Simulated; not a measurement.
# DyCa11S12, PBEsol: a self-consistent calculation at fixed positions

Program: an electronic-structure code (development build), plane waves with its own PAW datasets. The cell is a crystal's, with a point defect. It was generated, and needn't be a real material.

## Input

Lengths are in Å, energies in eV and positions fractional. Keys for the starting density, mixing and convergence are left out.

```yaml
crystal:
  lattice:
    - [0.0, 5.73139711, 5.73139711]
    - [5.73139711, 0.0, 5.73139711]
    - [8.59709566, 8.59709566, 0.0]
  atoms:
    - { symbol: Dy, position: [0.0, 0.0, 0.0], spin: 4.0 }
    - { symbol: Ca, position: [0.0, 0.0, 0.333333333] }
    - { symbol: Ca, position: [0.0, 0.0, 0.666666667] }
    - { symbol: Ca, position: [0.0, 0.5, 0.0] }
    - { symbol: Ca, position: [0.0, 0.5, 0.333333333] }
    - { symbol: Ca, position: [0.0, 0.5, 0.666666667] }
    - { symbol: Ca, position: [0.5, 0.0, 0.0] }
    - { symbol: Ca, position: [0.5, 0.0, 0.333333333] }
    - { symbol: Ca, position: [0.5, 0.0, 0.666666667] }
    - { symbol: Ca, position: [0.5, 0.5, 0.0] }
    - { symbol: Ca, position: [0.5, 0.5, 0.333333333] }
    - { symbol: Ca, position: [0.5, 0.5, 0.666666667] }
    - { symbol: S, position: [0.25, 0.25, 0.166666667] }
    - { symbol: S, position: [0.25, 0.25, 0.5] }
    - { symbol: S, position: [0.25, 0.25, 0.833333333] }
    - { symbol: S, position: [0.25, 0.75, 0.166666667] }
    - { symbol: S, position: [0.25, 0.75, 0.5] }
    - { symbol: S, position: [0.25, 0.75, 0.833333333] }
    - { symbol: S, position: [0.75, 0.25, 0.166666667] }
    - { symbol: S, position: [0.75, 0.25, 0.5] }
    - { symbol: S, position: [0.75, 0.25, 0.833333333] }
    - { symbol: S, position: [0.75, 0.75, 0.166666667] }
    - { symbol: S, position: [0.75, 0.75, 0.5] }
    - { symbol: S, position: [0.75, 0.75, 0.833333333] }
kpoints:
  mp_grid: { grid: [3, 3, 2], shift: [0.0, 0.0, 0.5] }
magnetization:
  spin_polarized: true
scf:
  occupations: { method: gaussian, width: 0.0761 }
hamiltonian:
  pseudopotentials: { kind: paw }
  xc: pbesol
basis:
  ecutwfc: 420
```

## Result

- Free energy: -40898.7652 eV per cell, -1704.1152 eV per atom (its zero depends on the PAW datasets)
- Energy extrapolated to zero smearing: -40898.7436 eV per cell
- Valence electrons: 202
- k-points at the start of the run: 6
- Spin: collinear

Electrons near each atom are the smooth valence density's integral over a sphere (radii in Å: Dy 1.40, Ca 1.40, S 1.32). The spheres may overlap, only waves up to 11 Å⁻¹ are summed, and the values aren't ionic charges. The spin moments are the program's own, from other spheres that don't overlap.

| Atom | Electrons | Spin moment, μB |
|---|---|---|
| Dy 1 | 17.79 | 4.45 |
| Ca 2 | 8.45 | 0.00 |
| Ca 3 | 8.45 | 0.00 |
| Ca 4 | 8.45 | 0.00 |
| Ca 5 | 8.45 | 0.00 |
| Ca 6 | 8.45 | 0.00 |
| Ca 7 | 8.45 | 0.00 |
| Ca 8 | 8.45 | 0.00 |
| Ca 9 | 8.45 | 0.00 |
| Ca 10 | 8.45 | 0.00 |
| Ca 11 | 8.45 | 0.00 |
| Ca 12 | 8.45 | 0.00 |
| S 13 | 5.35 | 0.00 |
| S 14 | 5.35 | 0.00 |
| S 15 | 5.36 | 0.00 |
| S 16 | 5.36 | 0.00 |
| S 17 | 5.35 | 0.00 |
| S 18 | 5.36 | 0.00 |
| S 19 | 5.36 | 0.00 |
| S 20 | 5.35 | 0.00 |
| S 21 | 5.36 | 0.00 |
| S 22 | 5.36 | 0.00 |
| S 23 | 5.35 | 0.00 |
| S 24 | 5.35 | 0.00 |

Long-wave Fourier components of the smooth valence density, as its integral over the cell times exp(-iG·r), in electrons:

| h k l | d, Å | Re | Im |
|---|---|---|---|
| 0 0 1 | 9.927 | 9.58 | 0.00 |
| 1 1 1 | 7.019 | 9.26 | 0.00 |
| 0 1 0 | 6.618 | 9.19 | 0.00 |
| 1 0 0 | 6.618 | 9.19 | 0.00 |
| 1 0 1 | 6.618 | 9.15 | 0.00 |
| 0 1 1 | 6.618 | 9.15 | 0.00 |
| 1 1 0 | 5.731 | 8.90 | 0.00 |
| 1 1 2 | 5.731 | 8.98 | 0.00 |
| 0 0 2 | 4.963 | 8.72 | 0.00 |
| 0 1 -1 | 4.815 | 8.60 | 0.00 |
| 1 0 -1 | 4.815 | 8.60 | 0.00 |
| 1 0 2 | 4.815 | 8.53 | 0.00 |
| 0 1 2 | 4.815 | 8.53 | 0.00 |
| 1 -1 0 | 4.053 | 8.13 | 0.00 |

This state isn't known to be the ground state. An open f shell has many self-consistent states, and a run often ends in a higher one.
